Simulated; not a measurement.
# Mo2Te3, a composed functional: a self-consistent calculation at fixed positions

Program: an electronic-structure code (development build), plane waves with its own PAW datasets. The cell is a crystal's, with a point defect. It was generated, and needn't be a real material.

## Input

Lengths are in Å, energies in eV and positions fractional. Keys for the starting density, mixing and convergence are left out.

```yaml
crystal:
  lattice:
    - [1.804036, 3.086159, 0.057287]
    - [-1.806009, 3.087298, 0.112304]
    - [-0.218318, 0.388536, 14.262086]
  atoms:
    - { symbol: Mo, position: [0.262086, 0.398538, 0.242893] }
    - { symbol: Mo, position: [0.752317, 0.664693, 0.725836] }
    - { symbol: Te, position: [0.640372, 0.611169, 0.130676] }
    - { symbol: Te, position: [0.291475, 0.309352, 0.881691] }
    - { symbol: Te, position: [0.583316, 0.738098, 0.3853] }
kpoints:
  mp_grid: { grid: [6, 6, 2], shift: [0.0, 0.5, 0.0] }
magnetization:
  spin_polarized: false
scf:
  occupations: { method: fermi_dirac, width: 0.0231 }
  lower_state_search: "off"
hamiltonian:
  pseudopotentials: { kind: paw }
  xc: { exchange: { b88: 0.36, rpw86: 0.64 }, correlation: pbe }
basis:
  ecutwfc: 420
```

## Result

- Free energy: -31033.2186 eV per cell, -6206.6437 eV per atom (its zero depends on the PAW datasets)
- Energy extrapolated to zero smearing: -31033.2158 eV per cell
- Valence electrons: 76
- k-points at the start of the run: 36
- Spin: not polarised

Electrons near each atom are the smooth valence density's integral over a sphere (radii in Å: Mo 1.40, Te 1.40). The spheres may overlap, only waves up to 11 Å⁻¹ are summed, and the values aren't ionic charges.

| Atom | Electrons |
|---|---|
| Mo 1 | 12.76 |
| Mo 2 | 12.09 |
| Te 3 | 14.40 |
| Te 4 | 13.98 |
| Te 5 | 14.07 |

Long-wave Fourier components of the smooth valence density, as its integral over the cell times exp(-iG·r), in electrons:

| h k l | d, Å | Re | Im |
|---|---|---|---|
| 0 0 1 | 14.241 | 8.91 | -11.2 |
| 0 0 2 | 7.120 | -22.2 | 9.35 |
| 0 0 3 | 4.747 | -7.24 | -7.42 |
| 0 0 4 | 3.560 | -15.1 | 12.7 |
| 1 0 0 | 3.115 | -17.6 | 2.78 |
| 0 1 0 | 3.114 | -22.2 | 8.84 |
| 1 1 0 | 3.083 | -22.9 | -9.73 |
| 0 1 1 | 3.077 | -1.21 | -4.69 |
| 1 1 1 | 3.048 | -7.90 | 0.14 |
| 1 0 1 | 3.044 | -0.49 | 2.20 |
| 1 0 -1 | 3.043 | 0.86 | -15.7 |
| 0 1 -1 | 3.008 | -12.2 | -16.3 |
| 1 1 -1 | 2.980 | 4.05 | 9.51 |
| 0 1 2 | 2.911 | 16.4 | 3.09 |

This state isn't known to be the ground state.
